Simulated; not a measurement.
# PdZn, PBEsol with spin-orbit coupling: a self-consistent calculation at fixed positions

Program: an electronic-structure code (development build), plane waves with its own PAW datasets. The cell is a known structure type with other elements put in, at an estimated volume. It was generated, and needn't be a real material.

## Input

Lengths are in Å, energies in eV and positions fractional. Keys for the starting density, mixing and convergence are left out.

```yaml
crystal:
  lattice:
    - [2.8260051, 0.0, 0.0]
    - [0.0, 2.8260051, 0.0]
    - [0.0, 0.0, 3.46343542]
  atoms:
    - { symbol: Pd, position: [0.0, 0.0, 0.0], spin: 1, spin_axis: [0.0, 0.0, 1.0] }
    - { symbol: Zn, position: [0.5, 0.5, 0.5] }
kpoints:
  mp_grid: { grid: [6, 6, 5], shift: [0.5, 0.5, 0.0] }
magnetization:
  noncollinear: true
  spin_orbit: true
scf:
  occupations: { method: fermi_dirac }
hamiltonian:
  pseudopotentials: { kind: paw_fr }
  xc: pbesol
basis:
  ecutwfc: 420
```

## Result

- Free energy: -10190.7924 eV per cell, -5095.3962 eV per atom (its zero depends on the PAW datasets)
- Energy extrapolated to zero smearing: -10190.7810 eV per cell
- Valence electrons: 30
- k-points at the start of the run: 18
- Spin: spinor wavefunctions, with every site's spin moment under 0.01 μB

Electrons near each atom are the smooth valence density's integral over a sphere (radii in Å: Pd 1.40, Zn 1.40). The spheres may overlap, only waves up to 11 Å⁻¹ are summed, and the values aren't ionic charges.

| Atom | Electrons |
|---|---|
| Pd 1 | 17.49 |
| Zn 2 | 11.45 |

Long-wave Fourier components of the smooth valence density, as its integral over the cell times exp(-iG·r), in electrons:

| h k l | d, Å | Re | Im |
|---|---|---|---|
| 0 0 1 | 3.463 | 3.84 | 0.00 |
| 0 1 0 | 2.826 | 2.93 | 0.00 |
| 1 0 0 | 2.826 | 2.93 | 0.00 |
| 0 1 1 | 2.190 | 15.2 | 0.00 |
| 0 1 -1 | 2.190 | 15.2 | 0.00 |
| 1 0 1 | 2.190 | 15.2 | 0.00 |
| 1 0 -1 | 2.190 | 15.2 | 0.00 |
| 1 1 0 | 1.998 | 13.7 | 0.00 |
| 1 -1 0 | 1.998 | 13.7 | 0.00 |
| 0 0 2 | 1.732 | 11.3 | 0.00 |
| 1 1 1 | 1.731 | 0.17 | 0.00 |
| 1 1 -1 | 1.731 | 0.17 | 0.00 |
| 1 -1 1 | 1.731 | 0.17 | 0.00 |
| 1 -1 -1 | 1.731 | 0.17 | 0.00 |

This state isn't known to be the ground state.
